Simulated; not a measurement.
# Se4Sc4, r2SCAN: a self-consistent calculation at fixed positions

Program: an electronic-structure code (development build), plane waves with its own PAW datasets. The cell is disordered. It was generated, and needn't be a real material.

## Input

Lengths are in Å, energies in eV and positions fractional. Keys for the starting density, mixing and convergence are left out.

```yaml
crystal:
  lattice:
    - [5.37686, 0.155499, 0.446851]
    - [-0.601537, 6.514743, 1.075693]
    - [-0.507467, 0.70512, 4.800283]
  atoms:
    - { symbol: Se, position: [0.814508, 0.053667, 0.167613] }
    - { symbol: Se, position: [0.72521, 0.154134, 0.649939] }
    - { symbol: Se, position: [0.820542, 0.791216, 0.716626] }
    - { symbol: Se, position: [0.442236, 0.902453, 0.437586] }
    - { symbol: Sc, position: [0.901742, 0.628643, 0.288014] }
    - { symbol: Sc, position: [0.46313, 0.481337, 0.695388] }
    - { symbol: Sc, position: [0.22375, 0.278005, 0.272367] }
    - { symbol: Sc, position: [0.228975, 0.987382, 0.894447] }
kpoints:
  mp_grid: { grid: [4, 3, 4], shift: [0.0, 0.0, 0.0] }
magnetization:
  spin_polarized: false
scf:
  occupations: { method: gaussian, width: 0.0263 }
  lower_state_search: "off"
hamiltonian:
  pseudopotentials: { kind: paw }
  xc: r2scan
basis:
  ecutwfc: 500
```

## Result

- Free energy: -30474.2751 eV per cell, -3809.2844 eV per atom (its zero depends on the PAW datasets)
- Energy extrapolated to zero smearing: -30474.2740 eV per cell
- Valence electrons: 108
- k-points at the start of the run: 26
- Spin: not polarised

Electrons near each atom are the smooth valence density's integral over a sphere (radii in Å: Se 1.40, Sc 1.40). The spheres may overlap, only waves up to 11 Å⁻¹ are summed, and the values aren't ionic charges.

| Atom | Electrons |
|---|---|
| Se 1 | 15.42 |
| Se 2 | 15.36 |
| Se 3 | 15.47 |
| Se 4 | 15.49 |
| Sc 5 | 9.54 |
| Sc 6 | 9.56 |
| Sc 7 | 9.60 |
| Sc 8 | 9.60 |

Long-wave Fourier components of the smooth valence density, as the integral over the cell of the density times exp(-iG·r), in electrons:

| h k l | d, Å | Re | Im |
|---|---|---|---|
| 0 1 0 | 6.295 | 29.2 | 2.79 |
| 1 0 0 | 5.391 | -2.46 | 19.6 |
| 0 0 1 | 4.636 | -15.7 | 3.87 |
| 0 1 1 | 4.451 | -4.35 | -6.28 |
| 1 -1 0 | 4.189 | 4.25 | 6.96 |
| 1 1 0 | 4.006 | -5.46 | 12.3 |
| 1 0 -1 | 3.520 | 23.6 | 4.15 |
| 1 0 1 | 3.510 | 5.01 | -13.7 |
| 1 -1 -1 | 3.493 | 3.60 | -11.6 |
| 1 1 1 | 3.375 | 1.53 | 14.6 |
| 0 1 -1 | 3.278 | 6.40 | -2.83 |
| 0 2 0 | 3.147 | 4.98 | -3.21 |
| 0 2 1 | 3.088 | 3.67 | -12.4 |
| 1 -1 1 | 2.828 | 18.7 | 3.44 |

This state isn't known to be the ground state.
